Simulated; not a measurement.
# Li3Au, HSE06: a self-consistent calculation at fixed positions

Program: an electronic-structure code (development build), plane waves with its own PAW datasets. The cell matches entry 1510223 of the Crystallography Open Database, at 1.024 times its volume per atom.

## Input

Lengths are in Å, energies in eV and positions fractional. Keys for the starting density, mixing and convergence are left out.

```yaml
crystal:
  lattice:
    - [0.0, 3.175728, 3.175728]
    - [3.175728, 0.0, 3.175728]
    - [3.175728, 3.175728, 0.0]
  atoms:
    - { symbol: Li, position: [0.25, 0.25, 0.25] }
    - { symbol: Li, position: [0.75, 0.75, 0.75] }
    - { symbol: Li, position: [0.5, 0.5, 0.5] }
    - { symbol: Au, position: [0.0, 0.0, 0.0] }
kpoints:
  mp_grid: { grid: [3, 3, 3], shift: [0, 0, 0] }
magnetization:
  spin_polarized: false
scf:
  occupations: { method: fermi_dirac, width: 0.066 }
hamiltonian:
  pseudopotentials: { kind: paw }
  xc: hse06
basis:
  ecutwfc: 420
```

## Result

The hybrid ran on the mesh above. Its free energy and density were then corrected to a 5×5×5 mesh, by adding the change that a PBE run showed between the two meshes.

- Free energy: -13767.9894 eV per cell, -3441.9973 eV per atom (its zero depends on the PAW datasets)
- Valence electrons: 28
- k-points at the start of the run: 4
- Spin: not polarised

Electrons near each atom are the smooth valence density's integral over a sphere (radii in Å: Li 1.40, Au 1.40). The spheres may overlap, only waves up to 11 Å⁻¹ are summed, and the values aren't ionic charges.

| Atom | Electrons |
|---|---|
| Li 1 | 2.78 |
| Li 2 | 2.78 |
| Li 3 | 2.60 |
| Au 4 | 17.84 |

Long-wave Fourier components of the smooth valence density, as its integral over the cell times exp(-iG·r), in electrons:

| h k l | d, Å | Re | Im |
|---|---|---|---|
| 1 1 1 | 3.667 | 11.6 | 0.00 |
| 0 0 1 | 3.667 | 11.6 | 0.00 |
| 0 1 0 | 3.667 | 11.6 | 0.00 |
| 1 0 0 | 3.667 | 11.6 | 0.00 |
| 0 1 1 | 3.176 | 10.4 | 0.00 |
| 1 0 1 | 3.176 | 10.4 | 0.00 |
| 1 1 0 | 3.176 | 10.4 | 0.00 |
| 1 1 2 | 2.246 | 13.1 | 0.00 |
| 1 2 1 | 2.246 | 13.1 | 0.00 |
| 1 -1 0 | 2.246 | 13.1 | 0.00 |
| 2 1 1 | 2.246 | 13.1 | 0.00 |
| 0 1 -1 | 2.246 | 13.1 | 0.00 |
| 1 0 -1 | 2.246 | 13.1 | 0.00 |
| 0 2 1 | 1.915 | 5.05 | 0.00 |

This state isn't known to be the ground state.
